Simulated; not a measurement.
# Pt4Eu2, PBE +U: a self-consistent calculation at fixed positions

Program: an electronic-structure code (development build), plane waves with its own PAW datasets. The cell is strained, with displaced atoms. It was generated, and needn't be a real material.

## Input

Lengths are in Å, energies in eV and positions fractional. Keys for the starting density, mixing and convergence are left out.

```yaml
crystal:
  lattice:
    - [-0.106895, 3.707746, 3.823874]
    - [3.664689, -0.004325, 3.721305]
    - [3.742757, 3.683244, -0.082393]
  atoms:
    - { symbol: Pt, position: [0.622566, 0.637102, 0.622276] }
    - { symbol: Pt, position: [0.124526, 0.633598, 0.616746] }
    - { symbol: Pt, position: [0.641605, 0.619955, 0.124335] }
    - { symbol: Pt, position: [0.626609, 0.13938, 0.622619] }
    - { symbol: Eu, position: [0.010056, 0.998793, 0.994311] }
    - { symbol: Eu, position: [0.249797, 0.222996, 0.253961] }
kpoints:
  mp_grid: { grid: [4, 4, 4], shift: [0.0, 0.5, 0.0] }
magnetization:
  spin_polarized: true
scf:
  occupations: { method: fermi_dirac }
hamiltonian:
  pseudopotentials: { kind: paw }
  xc: pbe
  hubbard:
    projectors: all-electron-ortho-atomic
    sites: [{ species: Eu, l: f, u_eff: 5.43 }]
basis:
  ecutwfc: 420
```

## Result

- Free energy: -67628.8303 eV per cell, -11271.4717 eV per atom (its zero depends on the PAW datasets)
- Energy extrapolated to zero smearing: -67628.7675 eV per cell
- Valence electrons: 106
- k-points at the start of the run: 32
- Spin: collinear
- Total spin moment of the cell: about 14.2 μB

Electrons near each atom are the smooth valence density's integral over a sphere (radii in Å: Pt 1.40, Eu 1.40). The spheres may overlap, only waves up to 11 Å⁻¹ are summed, and the values aren't ionic charges. The spin moments are the program's own, from other spheres that don't overlap.

| Atom | Electrons | Spin moment, μB |
|---|---|---|
| Pt 1 | 17.31 | -0.02 |
| Pt 2 | 17.25 | -0.03 |
| Pt 3 | 17.26 | -0.03 |
| Pt 4 | 17.30 | -0.03 |
| Eu 5 | 15.08 | 6.89 |
| Eu 6 | 15.09 | 6.86 |

Long-wave Fourier components of the smooth valence density, as its integral over the cell times exp(-iG·r), in electrons:

| h k l | d, Å | Re | Im |
|---|---|---|---|
| 1 0 0 | 4.424 | -6.15 | 7.37 |
| 0 0 1 | 4.386 | -8.29 | 6.84 |
| 0 1 0 | 4.269 | -4.91 | 7.49 |
| 1 1 1 | 4.262 | -9.97 | -6.36 |
| 1 1 0 | 3.810 | 0.39 | -2.69 |
| 0 1 1 | 3.754 | -0.17 | -1.21 |
| 1 0 1 | 3.697 | 1.06 | -0.11 |
| 1 0 -1 | 2.742 | 17.9 | 0.65 |
| 2 1 1 | 2.660 | 17.0 | -1.77 |
| 0 1 -1 | 2.647 | 17.0 | 0.27 |
| 1 -1 0 | 2.644 | 17.0 | -3.80 |
| 1 1 2 | 2.624 | 17.0 | 1.87 |
| 1 2 1 | 2.611 | 16.7 | 4.49 |
| 2 1 0 | 2.325 | 18.5 | 17.0 |

This state isn't known to be the ground state.
